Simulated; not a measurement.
# Ti2O4, PBE +U: a self-consistent calculation at fixed positions

Program: an electronic-structure code (development build), plane waves with its own PAW datasets. The cell is strained, with displaced atoms. It was generated, and needn't be a real material.

## Input

Lengths are in Å, energies in eV and positions fractional. Keys for the starting density, mixing and convergence are left out.

```yaml
crystal:
  lattice:
    - [-0.034408, 3.688493, 0.010098]
    - [3.7959, -0.034408, 0.004082]
    - [1.875619, 1.814359, -4.498126]
  atoms:
    - { symbol: Ti, position: [0.986814, 0.003385, 0.000277], spin: 1.0 }
    - { symbol: Ti, position: [0.767017, 0.263468, 0.49511], spin: 1.0 }
    - { symbol: O, position: [0.199982, 0.210247, 0.609348] }
    - { symbol: O, position: [0.963261, 0.462615, 0.09929] }
    - { symbol: O, position: [0.548288, 0.052158, 0.895489] }
    - { symbol: O, position: [0.808102, 0.80537, 0.394644] }
kpoints:
  mp_grid: { grid: [5, 5, 4], shift: [0.0, 0.5, 0.5] }
magnetization:
  spin_polarized: true
scf:
  occupations: { method: fermi_dirac, width: 0.0292 }
hamiltonian:
  pseudopotentials: { kind: paw }
  xc: pbe
  hubbard:
    sites: [{ species: Ti, l: d, u_eff: 1.13 }]
    projectors: all-electron-ortho-atomic
basis:
  ecutwfc: 420
```

## Result

- Free energy: -7273.7576 eV per cell, -1212.2929 eV per atom (its zero depends on the PAW datasets)
- Energy extrapolated to zero smearing: -7273.7576 eV per cell
- Valence electrons: 48
- k-points at the start of the run: 50
- Spin: collinear, with every site's spin moment under 0.01 μB

Electrons near each atom are the smooth valence density's integral over a sphere (radii in Å: Ti 1.40, O 0.95). The spheres may overlap, only waves up to 11 Å⁻¹ are summed, and the values aren't ionic charges.

| Atom | Electrons |
|---|---|
| Ti 1 | 12.99 |
| Ti 2 | 12.81 |
| O 3 | 5.92 |
| O 4 | 5.88 |
| O 5 | 5.90 |
| O 6 | 5.88 |

Long-wave Fourier components of the smooth valence density, as its integral over the cell times exp(-iG·r), in electrons:

| h k l | d, Å | Re | Im |
|---|---|---|---|
| 0 0 1 | 4.505 | 0.24 | -0.05 |
| 0 1 0 | 3.501 | 10.0 | -10.9 |
| 0 1 1 | 3.495 | 12.1 | 11.0 |
| 1 0 0 | 3.420 | 12.0 | 10.9 |
| 1 0 1 | 3.406 | 10.3 | -10.8 |
| 1 -1 0 | 2.670 | -0.04 | 0.95 |
| 1 1 1 | 2.621 | 0.09 | 1.26 |
| 0 1 -1 | 2.358 | -0.13 | -0.12 |
| 0 1 2 | 2.353 | -0.75 | 0.86 |
| 1 0 -1 | 2.335 | -1.10 | 0.77 |
| 1 0 2 | 2.322 | -0.37 | 0.15 |
| 1 -1 -1 | 2.299 | -0.08 | 0.13 |
| 1 -1 1 | 2.294 | -0.36 | 0.41 |
| 1 1 0 | 2.271 | -0.77 | 0.21 |

This state isn't known to be the ground state.
